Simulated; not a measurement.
# CdBr, PBE: a self-consistent calculation at fixed positions

Program: an electronic-structure code (development build), plane waves with its own PAW datasets. The cell is a known structure type with other elements put in, at an estimated volume. It was generated, and needn't be a real material.

## Input

Lengths are in Å, energies in eV and positions fractional. Keys for the starting density, mixing and convergence are left out.

```yaml
crystal:
  lattice:
    - [3.89464, 0.0, 0.0]
    - [0.0, 3.89464, 0.0]
    - [0.0, 0.0, 3.89464]
  atoms:
    - { symbol: Cd, position: [0.0, 0.0, 0.0] }
    - { symbol: Br, position: [0.5, 0.5, 0.5] }
kpoints:
  mp_grid: { grid: [5, 5, 5], shift: [0.5, 0.5, 0.5] }
magnetization:
  spin_polarized: false
scf:
  occupations: { method: fermi_dirac, width: 0.0151 }
  lower_state_search: "off"
hamiltonian:
  pseudopotentials: { kind: paw }
  xc: pbe
basis:
  ecutwfc: 420
```

## Result

- Free energy: -11037.9693 eV per cell, -5518.9847 eV per atom (its zero depends on the PAW datasets)
- Energy extrapolated to zero smearing: -11037.9675 eV per cell
- Valence electrons: 27
- k-points at the start of the run: 10
- Spin: not polarised

Electrons near each atom are the smooth valence density's integral over a sphere (radii in Å: Cd 1.40, Br 1.40). The spheres may overlap, only waves up to 11 Å⁻¹ are summed, and the values aren't ionic charges.

| Atom | Electrons |
|---|---|
| Cd 1 | 18.47 |
| Br 2 | 5.94 |

Long-wave Fourier components of the smooth valence density, as its integral over the cell times exp(-iG·r), in electrons:

| h k l | d, Å | Re | Im |
|---|---|---|---|
| 0 0 1 | 3.895 | 11.3 | 0.00 |
| 0 1 0 | 3.895 | 11.3 | 0.00 |
| 1 0 0 | 3.895 | 11.3 | 0.00 |
| 0 1 1 | 2.754 | 15.0 | 0.00 |
| 0 1 -1 | 2.754 | 15.0 | 0.00 |
| 1 0 1 | 2.754 | 15.0 | 0.00 |
| 1 0 -1 | 2.754 | 15.0 | 0.00 |
| 1 1 0 | 2.754 | 15.0 | 0.00 |
| 1 -1 0 | 2.754 | 15.0 | 0.00 |
| 1 1 1 | 2.249 | 9.35 | 0.00 |
| 1 1 -1 | 2.249 | 9.35 | 0.00 |
| 1 -1 1 | 2.249 | 9.35 | 0.00 |
| 1 -1 -1 | 2.249 | 9.35 | 0.00 |
| 0 0 2 | 1.947 | 9.61 | 0.00 |

This state isn't known to be the ground state.
